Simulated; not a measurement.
# Co2W2O8, a composed functional +U: a self-consistent calculation at fixed positions

Program: an electronic-structure code (development build), plane waves with its own PAW datasets. The cell is a known structure type with other elements put in, at an estimated volume. It was generated, and needn't be a real material.

## Input

Lengths are in Å, energies in eV and positions fractional. Keys for the starting density, mixing and convergence are left out.

```yaml
crystal:
  lattice:
    - [4.76821866, 0.0, 0.0]
    - [0.0, 5.68661942, 0.0]
    - [-0.09808871, 0.0, 4.9291439]
  atoms:
    - { symbol: Co, position: [0.5, 0.6856, 0.25] }
    - { symbol: Co, position: [0.5, 0.3144, 0.75] }
    - { symbol: W, position: [0.0, 0.18, 0.25] }
    - { symbol: W, position: [0.0, 0.82, 0.75] }
    - { symbol: O, position: [0.211, 0.102, 0.943] }
    - { symbol: O, position: [0.789, 0.102, 0.557] }
    - { symbol: O, position: [0.789, 0.898, 0.057] }
    - { symbol: O, position: [0.211, 0.898, 0.443] }
    - { symbol: O, position: [0.25, 0.374, 0.393] }
    - { symbol: O, position: [0.75, 0.374, 0.107] }
    - { symbol: O, position: [0.75, 0.626, 0.607] }
    - { symbol: O, position: [0.25, 0.626, 0.893] }
kpoints:
  mp_grid: { grid: [4, 3, 4], shift: [0.5, 0.0, 0.5] }
magnetization:
  spin_polarized: false
scf:
  occupations: { method: fermi_dirac, width: 0.1296 }
  lower_state_search: "off"
hamiltonian:
  pseudopotentials: { kind: paw }
  xc: { exchange: { slater: 0.64, pbe: 0.36 }, correlation: pbe }
  hubbard:
    projectors: all-electron-ortho-atomic
    sites: [{ species: Co, l: d, u_eff: 4.59 }]
basis:
  ecutwfc: 420
```

## Result

- Free energy: -34896.1606 eV per cell, -2908.0134 eV per atom (its zero depends on the PAW datasets)
- Energy extrapolated to zero smearing: -34895.9930 eV per cell
- Valence electrons: 110
- k-points at the start of the run: 16
- Spin: not polarised

Electrons near each atom are the smooth valence density's integral over a sphere (radii in Å: Co 1.39, W 1.40, O 0.95). The spheres may overlap, only waves up to 11 Å⁻¹ are summed, and the values aren't ionic charges.

| Atom | Electrons |
|---|---|
| Co 1 | 16.33 |
| Co 2 | 16.33 |
| W 3 | 13.98 |
| W 4 | 13.98 |
| O 5 | 5.75 |
| O 6 | 5.75 |
| O 7 | 5.75 |
| O 8 | 5.75 |
| O 9 | 5.73 |
| O 10 | 5.73 |
| O 11 | 5.73 |
| O 12 | 5.73 |

Eigenvalues of the Hubbard occupation matrices (for one spin):

- Co 1 3d: 0.22 0.54 0.99 0.99 0.99
- Co 2 3d: 0.22 0.54 0.99 0.99 0.99

Long-wave Fourier components of the smooth valence density, as its integral over the cell times exp(-iG·r), in electrons:

| h k l | d, Å | Re | Im |
|---|---|---|---|
| 0 1 0 | 5.687 | -0.27 | 0.00 |
| 1 0 0 | 4.767 | -3.69 | 0.00 |
| 0 1 1 | 3.725 | 4.70 | 0.00 |
| 0 1 -1 | 3.725 | -4.70 | 0.00 |
| 1 1 0 | 3.653 | 21.7 | 0.00 |
| 1 -1 0 | 3.653 | 21.7 | 0.00 |
| 1 1 -1 | 2.957 | 34.6 | 0.00 |
| 1 -1 -1 | 2.957 | -34.6 | 0.00 |
| 1 1 1 | 2.914 | -34.0 | 0.00 |
| 1 -1 1 | 2.914 | 34.0 | 0.00 |
| 0 2 0 | 2.843 | -20.7 | 0.00 |
| 0 0 2 | 2.465 | -18.7 | 0.00 |
| 0 2 1 | 2.463 | -10.2 | 0.00 |
| 0 2 -1 | 2.463 | 10.2 | 0.00 |

This state isn't known to be the ground state.
